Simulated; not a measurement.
# Mn2Cr4S7Pt, PBE: a self-consistent calculation at fixed positions

Program: an electronic-structure code (development build), plane waves with its own PAW datasets. The cell is a crystal's, with a point defect. It was generated, and needn't be a real material.

## Input

Lengths are in Å, energies in eV and positions fractional. Keys for the starting density, mixing and convergence are left out.

```yaml
crystal:
  lattice:
    - [0.022258, 5.034975, 5.034825]
    - [5.15863, -0.050811, 5.107894]
    - [5.083684, 5.033098, 0.024135]
  atoms:
    - { symbol: Mn, position: [0.967061, 0.016447, 0.028215], spin: -4.5 }
    - { symbol: Mn, position: [0.213543, 0.262173, 0.268483], spin: -4.5 }
    - { symbol: Cr, position: [0.625949, 0.607493, 0.669693], spin: 3.0 }
    - { symbol: Cr, position: [0.133353, 0.611944, 0.639742], spin: 3.0 }
    - { symbol: Cr, position: [0.633266, 0.620813, 0.130584], spin: 3.0 }
    - { symbol: Cr, position: [0.607971, 0.123511, 0.614915], spin: 3.0 }
    - { symbol: S, position: [0.396023, 0.378798, 0.425045] }
    - { symbol: S, position: [0.419554, 0.822724, 0.858544] }
    - { symbol: S, position: [0.397039, 0.410418, 0.833169] }
    - { symbol: Pt, position: [0.866745, 0.428937, 0.855878] }
    - { symbol: S, position: [0.833526, 0.377376, 0.396138] }
    - { symbol: S, position: [0.881677, 0.845625, 0.872417] }
    - { symbol: S, position: [0.387473, 0.84313, 0.375279] }
    - { symbol: S, position: [0.884967, 0.857458, 0.398216] }
kpoints:
  mp_grid: { grid: [3, 3, 3], shift: [0.0, 0.5, 0.0] }
magnetization:
  spin_polarized: true
scf:
  occupations: { method: fermi_dirac }
hamiltonian:
  pseudopotentials: { kind: paw }
  xc: pbe
total_charge: -2
basis:
  ecutwfc: 420
```

## Result

- Free energy: -40130.8149 eV per cell, -2866.4868 eV per atom (its zero depends on the PAW datasets)
- Energy extrapolated to zero smearing: -40130.6771 eV per cell
- Valence electrons: 148
- k-points at the start of the run: 14
- Spin: collinear
- Total spin moment of the cell: about 2.7 μB

Electrons near each atom are the smooth valence density's integral over a sphere (radii in Å: Mn 1.40, Cr 1.40, S 1.32, Pt 1.40). The spheres may overlap, only waves up to 11 Å⁻¹ are summed, and the values aren't ionic charges. The spin moments are the program's own, from other spheres that don't overlap.

| Atom | Electrons | Spin moment, μB |
|---|---|---|
| Mn 1 | 14.43 | -3.42 |
| Mn 2 | 14.20 | -3.65 |
| Cr 3 | 14.21 | 1.97 |
| Cr 4 | 13.84 | 2.32 |
| Cr 5 | 13.62 | 2.52 |
| Cr 6 | 13.56 | 2.56 |
| S 7 | 5.70 | -0.04 |
| S 8 | 5.62 | -0.05 |
| S 9 | 5.58 | -0.05 |
| Pt 10 | 17.46 | 0.04 |
| S 11 | 5.59 | -0.04 |
| S 12 | 5.48 | -0.04 |
| S 13 | 5.44 | -0.04 |
| S 14 | 5.56 | -0.04 |

Long-wave Fourier components of the smooth valence density, as its integral over the cell times exp(-iG·r), in electrons:

| h k l | d, Å | Re | Im |
|---|---|---|---|
| 0 1 0 | 5.938 | -21.6 | 1.10 |
| 1 1 1 | 5.859 | 0.32 | -18.5 |
| 1 0 0 | 5.825 | 2.29 | 17.2 |
| 0 0 1 | 5.823 | -0.10 | 16.1 |
| 0 1 1 | 5.109 | -6.15 | -11.8 |
| 1 0 1 | 5.059 | 0.80 | 9.42 |
| 1 1 0 | 5.058 | -1.59 | -10.7 |
| 1 2 1 | 3.629 | 15.4 | 2.52 |
| 1 -1 0 | 3.613 | 14.2 | 1.02 |
| 0 1 -1 | 3.594 | 14.1 | 15.4 |
| 1 1 2 | 3.577 | 33.1 | 5.51 |
| 1 0 -1 | 3.561 | 30.6 | 11.5 |
| 2 1 1 | 3.560 | 31.6 | 7.48 |
| 0 2 1 | 3.103 | 23.7 | 26.9 |

This state isn't known to be the ground state.
